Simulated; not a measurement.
# CrSi2, a composed functional: a self-consistent calculation at fixed positions

Program: an electronic-structure code (development build), plane waves with its own PAW datasets. The cell is a known structure type with other elements put in, at an estimated volume. It was generated, and needn't be a real material.

## Input

Lengths are in Å, energies in eV and positions fractional. Keys for the starting density, mixing and convergence are left out.

```yaml
crystal:
  lattice:
    - [3.419555, 0.0, 0.0]
    - [-1.709778, 2.961427, 0.0]
    - [0.0, 0.0, 3.622189]
  atoms:
    - { symbol: Cr, position: [0.0, 0.0, 0.0] }
    - { symbol: Si, position: [0.3333, 0.6667, 0.5] }
    - { symbol: Si, position: [0.6666, 0.3333, 0.5] }
kpoints:
  mp_grid: { grid: [4, 4, 3], shift: [0, 0, 0] }
magnetization:
  spin_polarized: false
scf:
  occupations: { method: fermi_dirac }
hamiltonian:
  pseudopotentials: { kind: paw }
  xc: { exchange: pbe, correlation: pbe, exx: { coeff: 0.162 } }
basis:
  ecutwfc: 420
```

## Result

The hybrid ran on the mesh above. Its free energy and density were then corrected to a 6×6×5 mesh, by adding the change that a PBE run showed between the two meshes.

- Free energy: -4643.8486 eV per cell, -1547.9495 eV per atom (its zero depends on the PAW datasets)
- Valence electrons: 22
- k-points at the start of the run: 14
- Spin: not polarised

Electrons near each atom are the smooth valence density's integral over a sphere (radii in Å: Cr 1.40, Si 1.40). The spheres may overlap, only waves up to 11 Å⁻¹ are summed, and the values aren't ionic charges.

| Atom | Electrons |
|---|---|
| Cr 1 | 13.49 |
| Si 2 | 4.75 |
| Si 3 | 4.75 |

Long-wave Fourier components of the smooth valence density, as the integral over the cell of the density times exp(-iG·r), in electrons:

| h k l | d, Å | Re | Im |
|---|---|---|---|
| 0 0 1 | 3.622 | 7.02 | 0.00 |
| 0 1 0 | 2.961 | 8.25 | 0.00 |
| 1 0 0 | 2.961 | 8.25 | 0.00 |
| 1 -1 0 | 2.961 | 8.25 | 0.00 |
| 0 1 1 | 2.293 | 7.94 | 0.00 |
| 0 1 -1 | 2.293 | 7.94 | 0.00 |
| 1 0 1 | 2.293 | 7.94 | 0.00 |
| 1 0 -1 | 2.293 | 7.94 | 0.00 |
| 1 -1 1 | 2.293 | 7.94 | 0.00 |
| 1 -1 -1 | 2.293 | 7.94 | 0.00 |
| 0 0 2 | 1.811 | 5.79 | 0.00 |
| 1 -2 0 | 1.710 | 5.08 | 0.00 |
| 1 1 0 | 1.710 | 5.08 | 0.00 |
| 2 -1 0 | 1.710 | 5.08 | 0.00 |

A later search on this cell and these settings reached a state 3.5 meV per atom lower, so the state above isn't the ground state. Spin polarisation was switched off, and a magnetic state may lie much lower.
